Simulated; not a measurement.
# Cs5Cl5O15, r2SCAN: a self-consistent calculation at fixed positions

Program: an electronic-structure code (development build), plane waves with its own PAW datasets. The cell is a slab in vacuum. It was generated, and needn't be a real material.

## Input

Lengths are in Å, energies in eV and positions fractional. Keys for the starting density, mixing and convergence are left out.

```yaml
crystal:
  lattice:
    - [4.599239, 0.0, 0.0]
    - [0.157415, 4.613191, 0.0]
    - [0.0, 0.0, 38.51635164]
  atoms:
    - { symbol: Cs, position: [0.021629, 0.022789, 0.283892] }
    - { symbol: Cs, position: [0.052612, 0.056218, 0.40269445] }
    - { symbol: Cs, position: [0.094291, 0.084678, 0.5225002] }
    - { symbol: Cs, position: [0.123994, 0.123712, 0.6423846] }
    - { symbol: Cs, position: [0.154967, 0.150457, 0.76248009] }
    - { symbol: Cl, position: [0.468576, 0.471013, 0.22068549] }
    - { symbol: Cl, position: [0.49963, 0.503822, 0.33965329] }
    - { symbol: Cl, position: [0.540532, 0.537241, 0.45915243] }
    - { symbol: Cl, position: [0.575997, 0.567526, 0.57901757] }
    - { symbol: Cl, position: [0.605513, 0.602078, 0.69831765] }
    - { symbol: O, position: [0.161091, 0.527997, 0.22747657] }
    - { symbol: O, position: [0.189623, 0.561397, 0.34637293] }
    - { symbol: O, position: [0.223496, 0.598786, 0.46538407] }
    - { symbol: O, position: [0.264883, 0.629737, 0.58513042] }
    - { symbol: O, position: [0.29124, 0.655977, 0.70447304] }
    - { symbol: O, position: [0.529231, 0.159359, 0.22664263] }
    - { symbol: O, position: [0.560416, 0.191915, 0.34591462] }
    - { symbol: O, position: [0.593426, 0.223126, 0.46579261] }
    - { symbol: O, position: [0.629876, 0.254469, 0.58449714] }
    - { symbol: O, position: [0.660511, 0.285023, 0.70498673] }
    - { symbol: O, position: [0.554476, 0.549862, 0.30263267] }
    - { symbol: O, position: [0.580838, 0.578078, 0.4217345] }
    - { symbol: O, position: [0.622088, 0.609821, 0.54107311] }
    - { symbol: O, position: [0.651908, 0.650909, 0.66004653] }
    - { symbol: O, position: [0.691808, 0.679064, 0.77931451] }
kpoints:
  mp_grid: { grid: [4, 4, 1], shift: [0.0, 0.0, 0.0] }
magnetization:
  spin_polarized: false
scf:
  occupations: { method: fermi_dirac }
  lower_state_search: "off"
hamiltonian:
  pseudopotentials: { kind: paw }
  xc: r2scan
efield:
  axis: 3
  dipole_correction: true
basis:
  ecutwfc: 500
```

## Result

- Free energy: -42352.8394 eV per cell, -1694.1136 eV per atom (its zero depends on the PAW datasets)
- Energy extrapolated to zero smearing: -42352.6288 eV per cell
- Valence electrons: 170
- k-points at the start of the run: 10
- Spin: not polarised

Electrons near each atom are the smooth valence density's integral over a sphere (radii in Å: Cs 1.40, Cl 1.28, O 0.95). The spheres may overlap, only waves up to 11 Å⁻¹ are summed, and the values aren't ionic charges.

| Atom | Electrons |
|---|---|
| Cs 1 | 6.69 |
| Cs 2 | 6.69 |
| Cs 3 | 6.69 |
| Cs 4 | 6.69 |
| Cs 5 | 6.67 |
| Cl 6 | 8.15 |
| Cl 7 | 9.32 |
| Cl 8 | 9.13 |
| Cl 9 | 9.19 |
| Cl 10 | 8.95 |
| O 11 | 5.92 |
| O 12 | 5.95 |
| O 13 | 5.90 |
| O 14 | 5.94 |
| O 15 | 5.92 |
| O 16 | 5.88 |
| O 17 | 5.93 |
| O 18 | 5.91 |
| O 19 | 5.93 |
| O 20 | 5.88 |
| O 21 | 5.95 |
| O 22 | 5.95 |
| O 23 | 5.91 |
| O 24 | 5.87 |
| O 25 | 5.25 |

Long-wave Fourier components of the smooth valence density, as its integral over the cell times exp(-iG·r), in electrons:

| h k l | d, Å | Re | Im |
|---|---|---|---|
| 0 0 1 | 38.516 | -86.1 | -4.01 |
| 0 0 2 | 19.258 | -25.6 | -2.26 |
| 0 0 3 | 12.839 | 17.6 | 2.75 |
| 0 0 4 | 9.629 | 19.5 | 4.43 |
| 0 0 5 | 7.703 | -0.62 | -0.04 |
| 0 0 6 | 6.419 | -9.92 | -7.06 |
| 0 0 7 | 5.502 | -2.04 | -6.34 |
| 0 0 8 | 4.814 | -18.8 | 24.0 |
| 0 1 0 | 4.613 | -36.6 | -2.28 |
| 1 0 0 | 4.597 | -36.3 | -1.50 |
| 0 1 1 | 4.580 | 9.68 | 3.26 |
| 0 1 -1 | 4.580 | 29.3 | -3.97 |
| 1 0 1 | 4.564 | 9.40 | 3.01 |
| 1 0 -1 | 4.564 | 29.6 | -4.45 |

This state isn't known to be the ground state.
